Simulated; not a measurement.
# SAlGeH, a composed functional: a self-consistent calculation at fixed positions

Program: an electronic-structure code (development build), plane waves with its own PAW datasets. The cell is a known structure type with other elements put in, then strained and with its atoms displaced. It was generated, and needn't be a real material.

## Input

Lengths are in Å, energies in eV and positions fractional. Keys for the starting density, mixing and convergence are left out.

```yaml
crystal:
  lattice:
    - [1.887283, 3.278038, -0.057589]
    - [-2.004799, 3.345886, -0.101647]
    - [0.052892, -0.110369, 4.671981]
  atoms:
    - { symbol: S, position: [0.052236, 0.928163, 0.048469] }
    - { symbol: Al, position: [0.696488, 0.614787, 0.558885] }
    - { symbol: Ge, position: [0.323245, 0.332839, 0.451954] }
    - { symbol: H, position: [0.683889, 0.710879, 0.896005] }
kpoints:
  mp_grid: { grid: [5, 5, 4], shift: [0.0, 0.5, 0.5] }
magnetization:
  spin_polarized: false
scf:
  occupations: { method: fermi_dirac }
  lower_state_search: "off"
hamiltonian:
  pseudopotentials: { kind: paw }
  xc:
    exchange: { pbe: { weight: 1.0, kappa: 1.184, mu: 0.2052 } }
    correlation: pbe
basis:
  ecutwfc: 420
```

## Result

- Free energy: -5742.3149 eV per cell, -1435.5787 eV per atom (its zero depends on the PAW datasets)
- Energy extrapolated to zero smearing: -5742.2823 eV per cell
- Valence electrons: 24
- k-points at the start of the run: 50
- Spin: not polarised

Electrons near each atom are the smooth valence density's integral over a sphere (radii in Å: S 1.32, Al 1.40, Ge 1.40, H 0.66). The spheres may overlap, only waves up to 11 Å⁻¹ are summed, and the values aren't ionic charges.

| Atom | Electrons |
|---|---|
| S 1 | 5.02 |
| Al 2 | 2.74 |
| Ge 3 | 13.23 |
| H 4 | 0.64 |

Long-wave Fourier components of the smooth valence density, as its integral over the cell times exp(-iG·r), in electrons:

| h k l | d, Å | Re | Im |
|---|---|---|---|
| 0 0 1 | 4.667 | -7.92 | -3.67 |
| 0 1 0 | 3.405 | -3.15 | -6.37 |
| 1 1 0 | 3.308 | -3.49 | 7.71 |
| 1 0 0 | 3.304 | -2.17 | -8.71 |
| 0 1 -1 | 2.808 | 9.10 | 8.39 |
| 1 1 -1 | 2.761 | 4.00 | -7.55 |
| 1 0 -1 | 2.703 | 8.63 | 6.92 |
| 0 1 1 | 2.696 | 3.72 | 9.25 |
| 1 0 1 | 2.690 | 2.52 | 7.68 |
| 1 1 1 | 2.641 | 8.94 | -6.44 |
| 0 0 2 | 2.334 | 8.31 | 4.37 |
| 0 1 -2 | 1.964 | -5.84 | -2.49 |
| 1 1 -2 | 1.950 | 0.17 | 8.05 |
| 1 2 0 | 1.947 | 7.82 | 0.52 |

This state isn't known to be the ground state.
